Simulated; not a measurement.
# MnO3Ba, PBEsol: a self-consistent calculation at fixed positions

Program: an electronic-structure code (development build), plane waves with its own PAW datasets. The cell is a known structure type with other elements put in, at an estimated volume. It was generated, and needn't be a real material.

## Input

Lengths are in Å, energies in eV and positions fractional. Keys for the starting density, mixing and convergence are left out.

```yaml
crystal:
  lattice:
    - [3.86164577, 0.0, 0.0]
    - [0.0, 3.86164577, 0.0]
    - [0.0, 0.0, 3.86164577]
  atoms:
    - { symbol: Mn, position: [0.0, 0.0, 0.0], spin: 3.0 }
    - { symbol: O, position: [0.5, 0.0, 0.0] }
    - { symbol: O, position: [0.0, 0.5, 0.0] }
    - { symbol: O, position: [0.0, 0.0, 0.5] }
    - { symbol: Ba, position: [0.5, 0.5, 0.5] }
kpoints:
  mp_grid: { grid: [5, 5, 5], shift: [0.0, 0.0, 0.0] }
magnetization:
  spin_polarized: true
scf:
  occupations: { method: fermi_dirac }
hamiltonian:
  pseudopotentials: { kind: paw }
  xc: pbesol
basis:
  ecutwfc: 420
```

## Result

- Free energy: -11417.4681 eV per cell, -2283.4936 eV per atom (its zero depends on the PAW datasets)
- Energy extrapolated to zero smearing: -11417.4363 eV per cell
- Valence electrons: 43
- k-points at the start of the run: 10
- Spin: collinear
- Total spin moment of the cell: about 3.0 μB

Electrons near each atom are the smooth valence density's integral over a sphere (radii in Å: Mn 1.40, O 0.95, Ba 1.40). The spheres may overlap, only waves up to 11 Å⁻¹ are summed, and the values aren't ionic charges. The spin moments are the program's own, from other spheres that don't overlap.

| Atom | Electrons | Spin moment, μB |
|---|---|---|
| Mn 1 | 15.56 | 2.39 |
| O 2 | 5.68 | 0.07 |
| O 3 | 5.68 | 0.07 |
| O 4 | 5.68 | 0.07 |
| Ba 5 | 7.51 | 0.01 |

Long-wave Fourier components of the smooth valence density, as its integral over the cell times exp(-iG·r), in electrons:

| h k l | d, Å | Re | Im |
|---|---|---|---|
| 0 0 1 | 3.862 | 11.5 | 0.00 |
| 0 1 0 | 3.862 | 11.5 | 0.00 |
| 1 0 0 | 3.862 | 11.5 | 0.00 |
| 0 1 1 | 2.731 | 8.24 | 0.00 |
| 0 1 -1 | 2.731 | 8.24 | 0.00 |
| 1 0 1 | 2.731 | 8.24 | 0.00 |
| 1 0 -1 | 2.731 | 8.24 | 0.00 |
| 1 1 0 | 2.731 | 8.24 | 0.00 |
| 1 -1 0 | 2.731 | 8.24 | 0.00 |
| 1 1 1 | 2.229 | -3.69 | 0.00 |
| 1 1 -1 | 2.229 | -3.69 | 0.00 |
| 1 -1 1 | 2.229 | -3.69 | 0.00 |
| 1 -1 -1 | 2.229 | -3.69 | 0.00 |
| 0 0 2 | 1.931 | 16.4 | 0.00 |

This state isn't known to be the ground state.
